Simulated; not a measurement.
# Ru4S8, PBE: a self-consistent calculation at fixed positions

Program: an electronic-structure code (development build), plane waves with its own PAW datasets. The cell is a known structure type with other elements put in, then strained and with its atoms displaced. It was generated, and needn't be a real material.

## Input

Lengths are in Å, energies in eV and positions fractional. Keys for the starting density, mixing and convergence are left out.

```yaml
crystal:
  lattice:
    - [5.577203, 0.088127, -0.029792]
    - [0.088127, 5.76991, 0.023608]
    - [-0.029792, 0.023608, 5.385179]
  atoms:
    - { symbol: Ru, position: [0.020352, 0.988085, 0.006995] }
    - { symbol: Ru, position: [0.505777, 0.99244, 0.502279] }
    - { symbol: Ru, position: [0.47938, 0.493455, 0.985973] }
    - { symbol: Ru, position: [0.992876, 0.465647, 0.516572] }
    - { symbol: S, position: [0.361963, 0.39421, 0.405081] }
    - { symbol: S, position: [0.150411, 0.624014, 0.888725] }
    - { symbol: S, position: [0.88089, 0.117044, 0.628924] }
    - { symbol: S, position: [0.622678, 0.892363, 0.10788] }
    - { symbol: S, position: [0.63063, 0.588794, 0.594702] }
    - { symbol: S, position: [0.835134, 0.409005, 0.136379] }
    - { symbol: S, position: [0.124068, 0.878132, 0.390801] }
    - { symbol: S, position: [0.384904, 0.117406, 0.871125] }
kpoints:
  mp_grid: { grid: [3, 3, 4], shift: [0.0, 0.5, 0.5] }
magnetization:
  spin_polarized: false
scf:
  occupations: { method: methfessel_paxton, width: 0.0181 }
  lower_state_search: "off"
hamiltonian:
  pseudopotentials: { kind: paw }
  xc: pbe
basis:
  ecutwfc: 420
```

## Result

- Free energy: -30734.3874 eV per cell, -2561.1990 eV per atom (its zero depends on the PAW datasets)
- Energy extrapolated to zero smearing: -30734.3873 eV per cell
- Valence electrons: 112
- k-points at the start of the run: 18
- Spin: not polarised

Electrons near each atom are the smooth valence density's integral over a sphere (radii in Å: Ru 1.40, S 1.32). The spheres may overlap, only waves up to 11 Å⁻¹ are summed, and the values aren't ionic charges.

| Atom | Electrons |
|---|---|
| Ru 1 | 15.64 |
| Ru 2 | 15.63 |
| Ru 3 | 15.95 |
| Ru 4 | 15.94 |
| S 5 | 5.73 |
| S 6 | 5.91 |
| S 7 | 5.75 |
| S 8 | 5.58 |
| S 9 | 5.78 |
| S 10 | 5.64 |
| S 11 | 5.62 |
| S 12 | 5.76 |

Long-wave Fourier components of the smooth valence density, as its integral over the cell times exp(-iG·r), in electrons:

| h k l | d, Å | Re | Im |
|---|---|---|---|
| 0 1 0 | 5.768 | -0.66 | -1.61 |
| 1 0 0 | 5.575 | -1.13 | -2.26 |
| 0 0 1 | 5.385 | -0.97 | 2.51 |
| 1 1 0 | 4.072 | 1.81 | -1.42 |
| 0 1 1 | 3.953 | 2.12 | 1.50 |
| 1 -1 0 | 3.947 | -0.38 | 0.40 |
| 0 1 -1 | 3.919 | -0.67 | 4.70 |
| 1 0 -1 | 3.895 | -1.91 | -2.84 |
| 1 0 1 | 3.852 | 0.38 | -4.10 |
| 1 1 -1 | 3.251 | 32.8 | 4.80 |
| 1 1 1 | 3.245 | 31.5 | 4.18 |
| 1 -1 -1 | 3.205 | 32.3 | -3.09 |
| 1 -1 1 | 3.163 | 30.1 | -4.02 |
| 0 2 0 | 2.884 | 40.0 | 6.98 |

This state isn't known to be the ground state.
